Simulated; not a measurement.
# F6KCrCs2, PBEsol: a self-consistent calculation at fixed positions

Program: an electronic-structure code (development build), plane waves with its own PAW datasets. The cell is a known structure type with other elements put in, at an estimated volume. It was generated, and needn't be a real material.

## Input

Lengths are in Å, energies in eV and positions fractional. Keys for the starting density, mixing and convergence are left out.

```yaml
crystal:
  lattice:
    - [0.0, 4.54904444, 4.54904444]
    - [4.54904444, 0.0, 4.54904444]
    - [4.54904444, 4.54904444, 0.0]
  atoms:
    - { symbol: F, position: [0.785, 0.215, 0.215] }
    - { symbol: F, position: [0.215, 0.785, 0.215] }
    - { symbol: F, position: [0.215, 0.785, 0.785] }
    - { symbol: F, position: [0.785, 0.215, 0.785] }
    - { symbol: F, position: [0.215, 0.215, 0.785] }
    - { symbol: F, position: [0.785, 0.785, 0.215] }
    - { symbol: K, position: [0.5, 0.5, 0.5] }
    - { symbol: Cr, position: [0.0, 0.0, 0.0] }
    - { symbol: Cs, position: [0.25, 0.25, 0.25] }
    - { symbol: Cs, position: [0.75, 0.75, 0.75] }
kpoints:
  mp_grid: { grid: [4, 4, 4], shift: [0.0, 0.0, 0.0] }
magnetization:
  spin_polarized: false
scf:
  occupations: { method: fermi_dirac }
  lower_state_search: "off"
hamiltonian:
  pseudopotentials: { kind: paw }
  xc: pbesol
basis:
  ecutwfc: 420
```

## Result

- Free energy: -20849.1221 eV per cell, -2084.9122 eV per atom (its zero depends on the PAW datasets)
- Energy extrapolated to zero smearing: -20848.9159 eV per cell
- Valence electrons: 83
- k-points at the start of the run: 8
- Spin: not polarised

Electrons near each atom are the smooth valence density's integral over a sphere (radii in Å: F 0.96, K 1.40, Cr 1.40, Cs 1.40). The spheres may overlap, only waves up to 11 Å⁻¹ are summed, and the values aren't ionic charges.

| Atom | Electrons |
|---|---|
| F 1 | 6.68 |
| F 2 | 6.68 |
| F 3 | 6.68 |
| F 4 | 6.68 |
| F 5 | 6.68 |
| F 6 | 6.68 |
| K 7 | 7.88 |
| Cr 8 | 13.99 |
| Cs 9 | 6.69 |
| Cs 10 | 6.69 |

Long-wave Fourier components of the smooth valence density, as its integral over the cell times exp(-iG·r), in electrons:

| h k l | d, Å | Re | Im |
|---|---|---|---|
| 0 0 1 | 5.253 | 13.3 | 0.00 |
| 0 1 0 | 5.253 | 13.3 | 0.00 |
| 1 0 0 | 5.253 | 13.3 | 0.00 |
| 1 1 1 | 5.253 | 13.3 | 0.00 |
| 0 1 1 | 4.549 | 21.2 | 0.00 |
| 1 0 1 | 4.549 | 21.2 | 0.00 |
| 1 1 0 | 4.549 | 21.2 | 0.00 |
| 1 2 1 | 3.217 | 12.6 | 0.00 |
| 2 1 1 | 3.217 | 12.6 | 0.00 |
| 0 1 -1 | 3.217 | 12.6 | 0.00 |
| 1 0 -1 | 3.217 | 12.6 | 0.00 |
| 1 1 2 | 3.217 | 12.6 | 0.00 |
| 1 -1 0 | 3.217 | 12.6 | 0.00 |
| 0 1 2 | 2.743 | 2.18 | 0.00 |

This state isn't known to be the ground state.
